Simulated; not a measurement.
# Br2F8Rb2, PBEsol with spin-orbit coupling: a self-consistent calculation at fixed positions

Program: an electronic-structure code (development build), plane waves with its own PAW datasets. The cell is strained, with displaced atoms. It was generated, and needn't be a real material.

## Input

Lengths are in Å, energies in eV and positions fractional. Keys for the starting density, mixing and convergence are left out.

```yaml
crystal:
  lattice:
    - [0.154473, 6.179454, -0.083152]
    - [6.29029, 0.154473, -0.163385]
    - [3.370164, 3.242175, -5.8096]
  atoms:
    - { symbol: Br, position: [0.500977, 0.009149, 0.992844] }
    - { symbol: Br, position: [0.00012, 0.502077, 0.010345] }
    - { symbol: F, position: [0.764268, 0.258216, 0.772752] }
    - { symbol: F, position: [0.26559, 0.459305, 0.775412] }
    - { symbol: F, position: [0.454155, 0.960963, 0.769663] }
    - { symbol: F, position: [0.964438, 0.768919, 0.760855] }
    - { symbol: F, position: [0.734463, 0.5331, 0.246678] }
    - { symbol: F, position: [0.232387, 0.733576, 0.243001] }
    - { symbol: F, position: [0.025306, 0.233995, 0.232163] }
    - { symbol: F, position: [0.538552, 0.029512, 0.246605] }
    - { symbol: Rb, position: [0.007143, 0.004037, 0.991761] }
    - { symbol: Rb, position: [0.505157, 0.494047, 0.99468] }
kpoints:
  mp_grid: { grid: [4, 4, 3], shift: [0.0, 0.5, 0.0] }
magnetization:
  noncollinear: true
  spin_orbit: true
scf:
  occupations: { method: gaussian, width: 0.0502 }
hamiltonian:
  pseudopotentials: { kind: paw_fr }
  xc: pbesol
basis:
  ecutwfc: 420
```

## Result

- Free energy: -18307.5012 eV per cell, -1525.6251 eV per atom (its zero depends on the PAW datasets)
- Energy extrapolated to zero smearing: -18307.5012 eV per cell
- Valence electrons: 88
- k-points at the start of the run: 24
- Spin: spinor wavefunctions, with every site's spin moment under 0.01 μB

Electrons near each atom are the smooth valence density's integral over a sphere (radii in Å: Br 1.40, F 0.96, Rb 1.40). The spheres may overlap, only waves up to 11 Å⁻¹ are summed, and the values aren't ionic charges.

| Atom | Electrons |
|---|---|
| Br 1 | 6.77 |
| Br 2 | 7.11 |
| F 3 | 6.73 |
| F 4 | 6.67 |
| F 5 | 6.63 |
| F 6 | 6.67 |
| F 7 | 6.67 |
| F 8 | 6.66 |
| F 9 | 6.73 |
| F 10 | 6.60 |
| Rb 11 | 7.56 |
| Rb 12 | 7.55 |

Long-wave Fourier components of the smooth valence density, as its integral over the cell times exp(-iG·r), in electrons:

| h k l | d, Å | Re | Im |
|---|---|---|---|
| 0 0 1 | 5.679 | 28.5 | 0.29 |
| 0 1 1 | 5.617 | 0.04 | -0.53 |
| 1 0 1 | 5.481 | 1.24 | -0.92 |
| 0 1 0 | 5.380 | 0.49 | -0.48 |
| 1 0 0 | 5.368 | 0.21 | 0.03 |
| 1 1 1 | 4.512 | -13.2 | 0.48 |
| 1 -1 0 | 4.298 | -13.6 | -0.50 |
| 1 1 2 | 3.631 | 2.01 | 0.97 |
| 1 -1 -1 | 3.457 | 1.75 | -1.00 |
| 1 1 0 | 3.442 | 2.06 | -0.19 |
| 1 -1 1 | 3.399 | 2.62 | 1.73 |
| 0 1 2 | 3.318 | -0.31 | -0.49 |
| 1 0 2 | 3.264 | -0.16 | -2.39 |
| 1 0 -1 | 3.192 | -0.65 | -0.22 |

This state isn't known to be the ground state.
